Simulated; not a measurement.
# Au2EuSi2, a composed functional: a self-consistent calculation at fixed positions

Program: an electronic-structure code (development build), plane waves with its own PAW datasets. The cell is strained, with displaced atoms. It was generated, and needn't be a real material.

## Input

Lengths are in Å, energies in eV and positions fractional. Keys for the starting density, mixing and convergence are left out.

```yaml
crystal:
  lattice:
    - [-0.047169, 4.317344, 0.087436]
    - [4.371415, -0.047169, -0.223813]
    - [2.42209, 2.033528, -5.118917]
  atoms:
    - { symbol: Au, position: [0.740866, 0.260733, 0.513508] }
    - { symbol: Au, position: [0.224184, 0.783817, 0.49089] }
    - { symbol: Eu, position: [0.940048, 0.980455, 0.067956] }
    - { symbol: Si, position: [0.4082, 0.372209, 0.229476] }
    - { symbol: Si, position: [0.552068, 0.628922, 0.784355] }
kpoints:
  mp_grid: { grid: [5, 5, 4], shift: [0.0, 0.0, 0.0] }
magnetization:
  spin_polarized: false
scf:
  occupations: { method: tetrahedron }
  lower_state_search: "off"
hamiltonian:
  pseudopotentials: { kind: paw }
  xc:
    exchange: { pbe: { weight: 1.0, kappa: 1.083, mu: 0.2671 } }
    correlation: pbesol
basis:
  ecutwfc: 420
```

## Result

- Free energy: -36630.9948 eV per cell, -7326.1990 eV per atom (its zero depends on the PAW datasets)
- Valence electrons: 63
- k-points at the start of the run: 51
- Spin: not polarised

Electrons near each atom are the smooth valence density's integral over a sphere (radii in Å: Au 1.40, Eu 1.40, Si 1.40). The spheres may overlap, only waves up to 11 Å⁻¹ are summed, and the values aren't ionic charges.

| Atom | Electrons |
|---|---|
| Au 1 | 18.06 |
| Au 2 | 18.12 |
| Eu 3 | 14.79 |
| Si 4 | 3.78 |
| Si 5 | 3.59 |

Long-wave Fourier components of the smooth valence density, as its integral over the cell times exp(-iG·r), in electrons:

| h k l | d, Å | Re | Im |
|---|---|---|---|
| 0 0 1 | 5.028 | -18.4 | -5.20 |
| 0 1 1 | 4.152 | 8.11 | -3.50 |
| 1 0 0 | 4.021 | 9.01 | 4.15 |
| 1 0 1 | 3.910 | 6.02 | -1.11 |
| 0 1 0 | 3.855 | 11.0 | 1.16 |
| 1 -1 0 | 3.093 | -11.4 | -3.16 |
| 1 1 1 | 3.036 | -11.8 | 1.94 |
| 0 1 2 | 2.797 | 5.84 | -5.88 |
| 1 -1 -1 | 2.761 | 28.7 | 11.4 |
| 1 0 -1 | 2.698 | 6.77 | 6.39 |
| 1 1 2 | 2.651 | 28.6 | -4.16 |
| 1 0 2 | 2.599 | 12.1 | -3.48 |
| 1 1 0 | 2.550 | 27.4 | 3.34 |
| 0 1 -1 | 2.534 | 4.64 | 4.62 |

This state isn't known to be the ground state.
